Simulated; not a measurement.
# Cl6Ru2, PBEsol: a self-consistent calculation at fixed positions

Program: an electronic-structure code (development build), plane waves with its own PAW datasets. The cell is a known structure type with other elements put in, then strained and with its atoms displaced. It was generated, and needn't be a real material.

## Input

Lengths are in Å, energies in eV and positions fractional. Keys for the starting density, mixing and convergence are left out.

```yaml
crystal:
  lattice:
    - [2.921093, 5.184429, 0.023962]
    - [3.041944, -5.254241, -0.025686]
    - [1.989065, -0.050717, -5.783759]
  atoms:
    - { symbol: Cl, position: [0.226377, 0.216481, 0.782103] }
    - { symbol: Cl, position: [0.778875, 0.768577, 0.208523] }
    - { symbol: Cl, position: [0.422989, 0.075308, 0.221973] }
    - { symbol: Cl, position: [0.926057, 0.578516, 0.779583] }
    - { symbol: Cl, position: [0.580371, 0.935482, 0.773004] }
    - { symbol: Cl, position: [0.08874, 0.430421, 0.209377] }
    - { symbol: Ru, position: [0.174924, 0.839728, 0.001223], spin: 2, spin_axis: [-0.64731, 0.4409, -0.62178] }
    - { symbol: Ru, position: [0.842028, 0.166627, 0.983959], spin: 2, spin_axis: [-0.50999, -0.52918, -0.67815] }
kpoints:
  mp_grid: { grid: [4, 4, 3], shift: [0.5, 0.0, 0.0] }
magnetization:
  noncollinear: true
  spin_orbit: false
scf:
  occupations: { method: methfessel_paxton, width: 0.0257 }
hamiltonian:
  pseudopotentials: { kind: paw }
  xc: pbesol
basis:
  ecutwfc: 420
```

## Result

- Free energy: -18001.9187 eV per cell, -2250.2398 eV per atom (its zero depends on the PAW datasets)
- Energy extrapolated to zero smearing: -18001.9186 eV per cell
- Valence electrons: 74
- k-points at the start of the run: 24
- Spin: spinor wavefunctions
- Total spin moment of the cell: about (-1.3, -0.1, -1.5) μB

Electrons near each atom are the smooth valence density's integral over a sphere (radii in Å: Cl 1.28, Ru 1.40). The spheres may overlap, only waves up to 11 Å⁻¹ are summed, and the values aren't ionic charges. The spin moments are the program's own, under a smooth weight round each atom that overlaps its neighbours', so an atom can show some of a neighbour's spin and they needn't add up to the total.

| Atom | Electrons | Spin moment (x, y, z), μB |
|---|---|---|
| Cl 1 | 6.32 | -0.06, -0.01, -0.07 |
| Cl 2 | 6.28 | -0.04, 0.00, -0.05 |
| Cl 3 | 6.27 | -0.04, 0.00, -0.05 |
| Cl 4 | 6.26 | -0.04, 0.00, -0.04 |
| Cl 5 | 6.32 | -0.06, -0.01, -0.07 |
| Cl 6 | 6.26 | -0.04, 0.00, -0.05 |
| Ru 7 | 15.45 | -0.43, -0.03, -0.49 |
| Ru 8 | 15.34 | -0.43, -0.03, -0.48 |

Long-wave Fourier components of the smooth valence density, as the integral over the cell of the density times exp(-iG·r), in electrons:

| h k l | d, Å | Re | Im |
|---|---|---|---|
| 0 0 1 | 5.783 | 34.3 | 1.43 |
| 1 -1 0 | 5.218 | -14.4 | -0.33 |
| 0 1 0 | 5.000 | 15.3 | -0.23 |
| 1 0 0 | 4.921 | 14.6 | -1.05 |
| 0 1 1 | 4.489 | 14.8 | 1.13 |
| 1 0 1 | 4.404 | 12.1 | 0.07 |
| 1 -1 -1 | 3.893 | -9.93 | 1.11 |
| 1 -1 1 | 3.856 | -11.8 | -0.46 |
| 0 1 -1 | 3.330 | 8.82 | -1.11 |
| 1 0 -1 | 3.318 | 11.8 | -1.31 |
| 1 -2 0 | 2.986 | -18.4 | 0.05 |
| 1 1 1 | 2.938 | 16.8 | -0.36 |
| 2 -1 0 | 2.936 | -17.2 | 1.61 |
| 0 1 2 | 2.898 | 10.7 | 1.23 |

This state isn't known to be the ground state.
